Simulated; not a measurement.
# RbCd4Sb3, r2SCAN: a self-consistent calculation at fixed positions

Program: an electronic-structure code (development build), plane waves with its own PAW datasets. The cell is a known structure type with other elements put in, then strained and with its atoms displaced. It was generated, and needn't be a real material.

## Input

Lengths are in Å, energies in eV and positions fractional. Keys for the starting density, mixing and convergence are left out.

```yaml
crystal:
  lattice:
    - [4.604549, -0.135209, -0.1209]
    - [-2.419369, 4.05808, 0.015634]
    - [-2.674011, 1.255355, 11.98194]
  atoms:
    - { symbol: Rb, position: [0.523551, 0.496788, 0.523766] }
    - { symbol: Cd, position: [0.107733, 0.870258, 0.271157] }
    - { symbol: Cd, position: [0.898604, 0.040398, 0.737306] }
    - { symbol: Cd, position: [0.272176, 0.690688, 0.912064] }
    - { symbol: Cd, position: [0.653632, 0.272477, 0.099238] }
    - { symbol: Sb, position: [0.217801, 0.812248, 0.70232] }
    - { symbol: Sb, position: [0.775595, 0.203642, 0.312246] }
    - { symbol: Sb, position: [0.028581, 0.966281, 0.99466] }
kpoints:
  mp_grid: { grid: [5, 5, 2], shift: [0.5, 0.5, 0.5] }
magnetization:
  spin_polarized: false
scf:
  occupations: { method: fermi_dirac }
  lower_state_search: "off"
hamiltonian:
  pseudopotentials: { kind: paw }
  xc: r2scan
basis:
  ecutwfc: 500
```

## Result

- Free energy: -55847.3395 eV per cell, -6980.9174 eV per atom (its zero depends on the PAW datasets)
- Energy extrapolated to zero smearing: -55847.3359 eV per cell
- Valence electrons: 134
- k-points at the start of the run: 25
- Spin: not polarised

Electrons near each atom are the smooth valence density's integral over a sphere (radii in Å: Rb 1.40, Cd 1.40, Sb 1.40). The spheres may overlap, only waves up to 11 Å⁻¹ are summed, and the values aren't ionic charges.

| Atom | Electrons |
|---|---|
| Rb 1 | 7.52 |
| Cd 2 | 18.87 |
| Cd 3 | 18.98 |
| Cd 4 | 18.93 |
| Cd 5 | 18.91 |
| Sb 6 | 13.54 |
| Sb 7 | 13.41 |
| Sb 8 | 13.38 |

Long-wave Fourier components of the smooth valence density, as its integral over the cell times exp(-iG·r), in electrons:

| h k l | d, Å | Re | Im |
|---|---|---|---|
| 0 0 1 | 11.921 | 24.4 | 1.14 |
| 0 0 2 | 5.960 | -21.4 | 1.48 |
| 1 -1 -1 | 4.077 | 16.6 | -14.1 |
| 0 0 3 | 3.974 | 28.3 | 0.80 |
| 0 1 0 | 3.971 | 30.4 | 8.38 |
| 1 -1 0 | 3.953 | -17.4 | -12.8 |
| 0 1 1 | 3.868 | -16.2 | 5.32 |
| 1 0 -1 | 3.840 | -13.5 | -10.3 |
| 1 0 0 | 3.834 | 22.5 | -4.17 |
| 1 -1 -2 | 3.768 | 25.8 | 4.87 |
| 0 1 -1 | 3.674 | 23.9 | -1.34 |
| 1 0 -2 | 3.499 | -40.1 | -11.8 |
| 1 -1 1 | 3.494 | -36.1 | 5.04 |
| 1 0 1 | 3.485 | 17.8 | -1.13 |

This state isn't known to be the ground state.
